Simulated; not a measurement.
# Cl2B2I2H10, PBE: a self-consistent calculation at fixed positions

Program: an electronic-structure code (development build), plane waves with its own PAW datasets. The cell is a slab in vacuum. It was generated, and needn't be a real material.

## Input

Lengths are in Å, energies in eV and positions fractional. Keys for the starting density, mixing and convergence are left out.

```yaml
crystal:
  lattice:
    - [4.982568, 0.0, 0.0]
    - [-0.023294, -9.164242, 0.0]
    - [0.0, 0.0, 21.57402365]
  atoms:
    - { symbol: Cl, position: [0.671304, 0.152283, 0.42644802] }
    - { symbol: Cl, position: [0.39911, 0.652471, 0.49516145] }
    - { symbol: B, position: [0.966916, 0.974216, 0.60600766] }
    - { symbol: B, position: [0.222264, 0.470305, 0.54114144] }
    - { symbol: I, position: [0.186944, 0.042794, 0.54961711] }
    - { symbol: I, position: [0.010687, 0.546233, 0.59871217] }
    - { symbol: H, position: [0.988972, 0.909066, 0.41609852] }
    - { symbol: H, position: [0.084066, 0.403554, 0.50260828] }
    - { symbol: H, position: [0.786371, 0.906178, 0.58132406] }
    - { symbol: H, position: [0.409729, 0.404343, 0.56788273] }
    - { symbol: H, position: [0.280992, 0.946902, 0.52481868] }
    - { symbol: H, position: [0.786423, 0.451234, 0.39399234] }
    - { symbol: H, position: [0.08667, 0.115017, 0.51561087] }
    - { symbol: H, position: [0.997045, 0.613814, 0.40521336] }
    - { symbol: H, position: [0.35559, 0.115273, 0.56986939] }
    - { symbol: H, position: [0.842597, 0.612966, 0.57629468] }
kpoints:
  mp_grid: { grid: [4, 2, 1], shift: [0.0, 0.0, 0.0] }
magnetization:
  spin_polarized: false
scf:
  occupations: { method: methfessel_paxton, width: 0.0295 }
  lower_state_search: "off"
hamiltonian:
  pseudopotentials: { kind: paw }
  xc: pbe
efield:
  axis: 3
  dipole_correction: true
  amplitude: 0.067
basis:
  ecutwfc: 420
```

## Result

- Free energy: -17610.8474 eV per cell, -1100.6780 eV per atom (its zero depends on the PAW datasets)
- Energy extrapolated to zero smearing: -17610.8470 eV per cell
- Valence electrons: 64
- k-points at the start of the run: 6
- Spin: not polarised

Electrons near each atom are the smooth valence density's integral over a sphere (radii in Å: Cl 1.28, B 1.15, I 1.40, H 0.66). The spheres may overlap, only waves up to 11 Å⁻¹ are summed, and the values aren't ionic charges.

| Atom | Electrons |
|---|---|
| Cl 1 | 6.01 |
| Cl 2 | 6.16 |
| B 3 | 3.43 |
| B 4 | 3.66 |
| I 5 | 17.05 |
| I 6 | 16.02 |
| H 7 | 0.42 |
| H 8 | 0.75 |
| H 9 | 0.74 |
| H 10 | 0.74 |
| H 11 | 1.35 |
| H 12 | 0.40 |
| H 13 | 1.43 |
| H 14 | 0.41 |
| H 15 | 1.30 |
| H 16 | 1.31 |

Long-wave Fourier components of the smooth valence density, as its integral over the cell times exp(-iG·r), in electrons:

| h k l | d, Å | Re | Im |
|---|---|---|---|
| 0 0 1 | 21.574 | -56.8 | 14.4 |
| 0 0 2 | 10.787 | 38.0 | -23.7 |
| 0 1 0 | 9.164 | 0.16 | 0.29 |
| 0 1 1 | 8.435 | -4.74 | -3.72 |
| 0 1 -1 | 8.435 | 1.97 | 3.75 |
| 0 0 3 | 7.191 | -15.1 | 25.6 |
| 0 1 2 | 6.984 | 9.45 | 4.61 |
| 0 1 -2 | 6.984 | -0.77 | -5.95 |
| 0 1 3 | 5.657 | -11.7 | -2.42 |
| 0 1 -3 | 5.657 | -2.73 | 4.48 |
| 0 0 4 | 5.394 | -4.12 | -20.8 |
| 1 0 0 | 4.983 | 17.1 | -13.6 |
| 1 0 1 | 4.855 | -6.67 | 24.7 |
| 1 0 -1 | 4.855 | -20.7 | 2.30 |

This state isn't known to be the ground state.
